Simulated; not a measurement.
# Ti2N2Br2Cr, r2SCAN: a self-consistent calculation at fixed positions

Program: an electronic-structure code (development build), plane waves with its own PAW datasets. The cell is a crystal's, with a point defect. It was generated, and needn't be a real material.

## Input

Lengths are in Å, energies in eV and positions fractional. Keys for the starting density, mixing and convergence are left out.

```yaml
crystal:
  lattice:
    - [4.032756, 0.020128, -0.003424]
    - [0.017166, 3.477389, -0.011226]
    - [-0.007265, -0.027929, 8.63282]
  atoms:
    - { symbol: Ti, position: [0.994889, 0.49535, 0.075859] }
    - { symbol: Ti, position: [0.51934, 0.984196, 0.920166] }
    - { symbol: "N", position: [0.971479, 0.95046, 0.949101] }
    - { symbol: "N", position: [0.503995, 0.479846, 0.032191] }
    - { symbol: Br, position: [0.004509, 0.017984, 0.345277] }
    - { symbol: Br, position: [0.485109, 0.500801, 0.665143] }
    - { symbol: Cr, position: [0.507293, 0.565897, 0.353017] }
kpoints:
  mp_grid: { grid: [5, 5, 2], shift: [0.0, 0.0, 0.0] }
magnetization:
  spin_polarized: false
scf:
  occupations: { method: fermi_dirac }
  lower_state_search: "off"
hamiltonian:
  pseudopotentials: { kind: paw }
  xc: r2scan
total_charge: 2
basis:
  ecutwfc: 500
```

## Result

- Free energy: -14769.5918 eV per cell, -2109.9417 eV per atom (its zero depends on the PAW datasets)
- Energy extrapolated to zero smearing: -14769.4855 eV per cell
- Valence electrons: 60
- k-points at the start of the run: 26
- Spin: not polarised

Electrons near each atom are the smooth valence density's integral over a sphere (radii in Å: Ti 1.40, N 1.02, Br 1.40, Cr 1.40). The spheres may overlap, only waves up to 11 Å⁻¹ are summed, and the values aren't ionic charges.

| Atom | Electrons |
|---|---|
| Ti 1 | 11.14 |
| Ti 2 | 11.34 |
| N 3 | 4.93 |
| N 4 | 4.94 |
| Br 5 | 6.05 |
| Br 6 | 5.87 |
| Cr 7 | 12.68 |

Long-wave Fourier components of the smooth valence density, as its integral over the cell times exp(-iG·r), in electrons:

| h k l | d, Å | Re | Im |
|---|---|---|---|
| 0 0 1 | 8.633 | 14.1 | -9.25 |
| 0 0 2 | 4.316 | 10.4 | 11.7 |
| 1 0 0 | 4.033 | -10.7 | 2.21 |
| 1 0 -1 | 3.656 | 5.93 | 5.47 |
| 1 0 1 | 3.651 | 5.99 | -1.74 |
| 0 1 0 | 3.477 | -9.50 | 4.99 |
| 0 1 -1 | 3.233 | 2.91 | -11.7 |
| 0 1 1 | 3.218 | 6.72 | 9.45 |
| 1 0 -2 | 2.949 | 4.04 | 13.5 |
| 1 0 2 | 2.944 | 1.19 | -11.0 |
| 0 0 3 | 2.878 | 19.9 | -2.84 |
| 0 1 -2 | 2.716 | 6.33 | -10.5 |
| 0 1 2 | 2.699 | -2.94 | 10.0 |
| 1 1 0 | 2.646 | 4.81 | -2.34 |

This state isn't known to be the ground state.
